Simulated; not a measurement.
# Ba4Bi2Y2O12, r2SCAN: a self-consistent calculation at fixed positions

Program: an electronic-structure code (development build), plane waves with its own PAW datasets. The cell is disordered. It was generated, and needn't be a real material.

## Input

Lengths are in Å, energies in eV and positions fractional. Keys for the starting density, mixing and convergence are left out.

```yaml
crystal:
  lattice:
    - [7.886758, -0.524366, -3.068817]
    - [-0.279989, 5.78027, -0.468025]
    - [0.945994, 0.287907, 6.651408]
  atoms:
    - { symbol: Ba, position: [0.671764, 0.003428, 0.198733] }
    - { symbol: Ba, position: [0.288525, 0.208291, 0.094438] }
    - { symbol: Ba, position: [0.81879, 0.531559, 0.444559] }
    - { symbol: Ba, position: [0.023355, 0.699634, 0.979983] }
    - { symbol: Bi, position: [0.138776, 0.365826, 0.6674] }
    - { symbol: Bi, position: [0.377686, 0.698364, 0.931582] }
    - { symbol: "Y", position: [0.465047, 0.433868, 0.59544] }
    - { symbol: "Y", position: [0.680383, 0.914615, 0.718788] }
    - { symbol: O, position: [0.253916, 0.78113, 0.314345] }
    - { symbol: O, position: [0.837526, 0.288514, 0.762561] }
    - { symbol: O, position: [0.237512, 0.030041, 0.714468] }
    - { symbol: O, position: [0.113176, 0.743026, 0.457653] }
    - { symbol: O, position: [0.480325, 0.054046, 0.442654] }
    - { symbol: O, position: [0.441213, 0.056077, 0.820725] }
    - { symbol: O, position: [0.978603, 0.991542, 0.682923] }
    - { symbol: O, position: [0.089875, 0.413628, 0.26941] }
    - { symbol: O, position: [0.897413, 0.314034, 0.140966] }
    - { symbol: O, position: [0.029861, 0.071221, 0.217082] }
    - { symbol: O, position: [0.492602, 0.768099, 0.396022] }
    - { symbol: O, position: [0.943071, 0.135437, 0.463965] }
kpoints:
  mp_grid: { grid: [3, 3, 3], shift: [0.0, 0.0, 0.0] }
magnetization:
  spin_polarized: false
scf:
  occupations: { method: fermi_dirac, width: 0.0104 }
  lower_state_search: "off"
hamiltonian:
  pseudopotentials: { kind: paw }
  xc: r2scan
basis:
  ecutwfc: 500
```

## Result

- Free energy: -63197.7404 eV per cell, -3159.8870 eV per atom (its zero depends on the PAW datasets)
- Energy extrapolated to zero smearing: -63197.7400 eV per cell
- Valence electrons: 164
- k-points at the start of the run: 14
- Spin: not polarised

Electrons near each atom are the smooth valence density's integral over a sphere (radii in Å: Ba 1.40, Bi 1.40, Y 1.40, O 0.95). The spheres may overlap, only waves up to 11 Å⁻¹ are summed, and the values aren't ionic charges.

| Atom | Electrons |
|---|---|
| Ba 1 | 7.51 |
| Ba 2 | 7.52 |
| Ba 3 | 7.52 |
| Ba 4 | 7.51 |
| Bi 5 | 13.05 |
| Bi 6 | 13.13 |
| Y 7 | 8.95 |
| Y 8 | 8.87 |
| O 9 | 5.42 |
| O 10 | 5.51 |
| O 11 | 5.49 |
| O 12 | 5.40 |
| O 13 | 5.59 |
| O 14 | 5.60 |
| O 15 | 5.50 |
| O 16 | 5.48 |
| O 17 | 5.48 |
| O 18 | 5.43 |
| O 19 | 5.56 |
| O 20 | 5.53 |

Long-wave Fourier components of the smooth valence density, as the integral over the cell of the density times exp(-iG·r), in electrons:

| h k l | d, Å | Re | Im |
|---|---|---|---|
| 1 0 0 | 8.219 | 8.55 | -19.0 |
| 0 0 1 | 6.531 | -14.4 | 9.72 |
| 1 0 -1 | 5.820 | -6.89 | 1.05 |
| 0 1 0 | 5.777 | 10.5 | -3.44 |
| 1 -1 0 | 4.939 | -14.0 | 23.9 |
| 1 0 1 | 4.614 | -0.02 | -12.4 |
| 1 1 0 | 4.538 | -3.25 | -10.0 |
| 0 1 -1 | 4.470 | -2.37 | 4.43 |
| 0 1 1 | 4.197 | 5.19 | 5.01 |
| 1 -1 -1 | 4.114 | -4.30 | -8.38 |
| 2 0 0 | 4.109 | 13.8 | 5.81 |
| 1 1 -1 | 4.086 | 5.17 | 3.00 |
| 2 0 -1 | 3.916 | -4.72 | 16.4 |
| 1 -1 1 | 3.785 | -7.07 | 10.1 |

This state isn't known to be the ground state.
